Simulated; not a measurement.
# Co2TbB2, r2SCAN: a self-consistent calculation at fixed positions

Program: an electronic-structure code (development build), plane waves with its own PAW datasets. The cell is strained, with displaced atoms. It was generated, and needn't be a real material.

## Input

Lengths are in Å, energies in eV and positions fractional. Keys for the starting density, mixing and convergence are left out.

```yaml
crystal:
  lattice:
    - [-0.049968, 3.608592, 0.088371]
    - [3.574663, -0.049968, -0.093069]
    - [1.885571, 1.662307, -4.755178]
  atoms:
    - { symbol: Co, position: [0.755379, 0.282274, 0.531348] }
    - { symbol: Co, position: [0.325697, 0.746869, 0.435731] }
    - { symbol: Tb, position: [0.033666, 0.021559, 0.0055] }
    - { symbol: B, position: [0.352794, 0.38683, 0.236274] }
    - { symbol: B, position: [0.607502, 0.609067, 0.771218] }
kpoints:
  mp_grid: { grid: [5, 6, 4], shift: [0.0, 0.0, 0.0] }
magnetization:
  spin_polarized: false
scf:
  occupations: { method: cold, width: 0.0107 }
hamiltonian:
  pseudopotentials: { kind: paw }
  xc: r2scan
basis:
  ecutwfc: 500
```

## Result

- Free energy: -20527.7081 eV per cell, -4105.5416 eV per atom (its zero depends on the PAW datasets)
- Energy extrapolated to zero smearing: -20527.7081 eV per cell
- Valence electrons: 59
- k-points at the start of the run: 62
- Spin: not polarised

Electrons near each atom are the smooth valence density's integral over a sphere (radii in Å: Co 1.39, Tb 1.40, B 1.15). The spheres may overlap, only waves up to 11 Å⁻¹ are summed, and the values aren't ionic charges.

| Atom | Electrons |
|---|---|
| Co 1 | 17.09 |
| Co 2 | 17.21 |
| Tb 3 | 16.96 |
| B 4 | 2.89 |
| B 5 | 2.73 |

Long-wave Fourier components of the smooth valence density, as its integral over the cell times exp(-iG·r), in electrons:

| h k l | d, Å | Re | Im |
|---|---|---|---|
| 0 0 1 | 4.744 | -12.8 | -3.50 |
| 1 0 0 | 3.425 | 4.40 | -1.51 |
| 0 1 1 | 3.399 | 20.9 | -2.01 |
| 1 0 1 | 3.317 | 7.43 | -3.00 |
| 0 1 0 | 3.287 | 6.97 | -1.45 |
| 1 -1 0 | 2.570 | -9.41 | 3.04 |
| 1 1 1 | 2.504 | -10.6 | 1.95 |
| 1 0 -1 | 2.436 | 21.0 | -5.46 |
| 0 1 2 | 2.429 | -3.99 | -3.65 |
| 0 0 2 | 2.372 | 25.1 | 3.14 |
| 1 -1 -1 | 2.330 | 25.9 | -4.92 |
| 1 0 2 | 2.323 | 17.6 | -2.84 |
| 0 1 -1 | 2.310 | 5.91 | -0.13 |
| 1 1 2 | 2.217 | 26.2 | -6.00 |

This state isn't known to be the ground state.
